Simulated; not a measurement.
# Fe2Co2, PBE: a self-consistent calculation at fixed positions

Program: an electronic-structure code (development build), plane waves with its own PAW datasets. The cell is a known structure type with other elements put in, then strained and with its atoms displaced. It was generated, and needn't be a real material.

## Input

Lengths are in Å, energies in eV and positions fractional. Keys for the starting density, mixing and convergence are left out.

```yaml
crystal:
  lattice:
    - [3.155715, -0.004051, 0.009404]
    - [1.58375, -4.604593, 0.017528]
    - [-0.01046, 0.009808, -3.511934]
  atoms:
    - { symbol: Fe, position: [0.14488, 0.740581, 0.726477] }
    - { symbol: Fe, position: [0.839582, 0.288433, 0.230253] }
    - { symbol: Co, position: [0.392476, 0.189917, 0.765888] }
    - { symbol: Co, position: [0.601706, 0.835023, 0.253296] }
kpoints:
  mp_grid: { grid: [6, 4, 5], shift: [0.5, 0.0, 0.5] }
magnetization:
  spin_polarized: false
scf:
  occupations: { method: fermi_dirac }
  lower_state_search: "off"
hamiltonian:
  pseudopotentials: { kind: paw }
  xc: pbe
basis:
  ecutwfc: 420
```

## Result

- Free energy: -19210.0575 eV per cell, -4802.5144 eV per atom (its zero depends on the PAW datasets)
- Energy extrapolated to zero smearing: -19209.8540 eV per cell
- Valence electrons: 66
- k-points at the start of the run: 60
- Spin: not polarised

Electrons near each atom are the smooth valence density's integral over a sphere (radii in Å: Fe 1.40, Co 1.39). The spheres may overlap, only waves up to 11 Å⁻¹ are summed, and the values aren't ionic charges.

| Atom | Electrons |
|---|---|
| Fe 1 | 15.67 |
| Fe 2 | 15.68 |
| Co 3 | 16.93 |
| Co 4 | 16.93 |

Long-wave Fourier components of the smooth valence density, as its integral over the cell times exp(-iG·r), in electrons:

| h k l | d, Å | Re | Im |
|---|---|---|---|
| 0 1 0 | 4.603 | 8.89 | -0.65 |
| 0 0 1 | 3.512 | 0.78 | -0.10 |
| 1 1 0 | 2.987 | -6.00 | 0.66 |
| 1 0 0 | 2.983 | -6.79 | 0.28 |
| 0 1 -1 | 2.799 | -0.19 | -4.53 |
| 0 1 1 | 2.784 | 0.37 | -4.05 |
| 0 2 0 | 2.301 | -30.7 | 5.32 |
| 1 1 -1 | 2.284 | 21.2 | -2.27 |
| 1 0 -1 | 2.278 | -28.9 | 0.28 |
| 1 0 1 | 2.269 | 27.1 | 2.28 |
| 1 1 1 | 2.267 | -23.0 | -0.02 |
| 1 2 0 | 2.203 | -14.3 | 1.92 |
| 1 -1 0 | 2.197 | -12.1 | -1.89 |
| 0 2 -1 | 1.930 | -19.3 | 2.86 |

This state isn't known to be the ground state.
